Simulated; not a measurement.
# SnHfPd, PBE: a self-consistent calculation at fixed positions

Program: an electronic-structure code (development build), plane waves with its own PAW datasets. The cell is strained, with displaced atoms. It was generated, and needn't be a real material.

## Input

Lengths are in Å, energies in eV and positions fractional. Keys for the starting density, mixing and convergence are left out.

```yaml
crystal:
  lattice:
    - [-0.055261, 3.185803, 3.082267]
    - [3.097648, -0.020971, 3.047977]
    - [3.110139, 3.164004, -0.033461]
  atoms:
    - { symbol: Sn, position: [0.497948, 0.495128, 0.503111] }
    - { symbol: Hf, position: [0.983653, 0.000676, 0.998347] }
    - { symbol: Pd, position: [0.242256, 0.268744, 0.246432] }
kpoints:
  mp_grid: { grid: [5, 5, 5], shift: [0.0, 0.0, 0.0] }
magnetization:
  spin_polarized: false
scf:
  occupations: { method: gaussian, width: 0.015 }
  lower_state_search: "off"
hamiltonian:
  pseudopotentials: { kind: paw }
  xc: pbe
basis:
  ecutwfc: 420
```

## Result

- Free energy: -28720.3887 eV per cell, -9573.4629 eV per atom (its zero depends on the PAW datasets)
- Energy extrapolated to zero smearing: -28720.3887 eV per cell
- Valence electrons: 58
- k-points at the start of the run: 63
- Spin: not polarised

Electrons near each atom are the smooth valence density's integral over a sphere (radii in Å: Sn 1.40, Hf 1.40, Pd 1.40). The spheres may overlap, only waves up to 11 Å⁻¹ are summed, and the values aren't ionic charges.

| Atom | Electrons |
|---|---|
| Sn 1 | 12.51 |
| Hf 2 | 23.97 |
| Pd 3 | 17.70 |

Long-wave Fourier components of the smooth valence density, as the integral over the cell of the density times exp(-iG·r), in electrons:

| h k l | d, Å | Re | Im |
|---|---|---|---|
| 1 0 0 | 3.660 | 10.5 | -11.4 |
| 0 0 1 | 3.627 | 10.2 | -12.9 |
| 0 1 0 | 3.605 | 8.30 | -13.5 |
| 1 1 1 | 3.574 | 10.4 | 15.0 |
| 1 0 1 | 3.185 | 14.3 | 1.11 |
| 0 1 1 | 3.131 | 14.3 | 1.35 |
| 1 1 0 | 3.081 | 14.0 | 2.92 |
| 1 -1 0 | 2.248 | 28.2 | 2.80 |
| 1 0 -1 | 2.220 | 27.9 | 1.67 |
| 1 1 2 | 2.218 | 27.9 | 1.44 |
| 2 1 1 | 2.215 | 27.6 | 3.09 |
| 0 1 -1 | 2.215 | 27.8 | -1.09 |
| 1 2 1 | 2.172 | 27.1 | 0.35 |
| 2 0 1 | 1.923 | 5.59 | 9.20 |

This state isn't known to be the ground state.
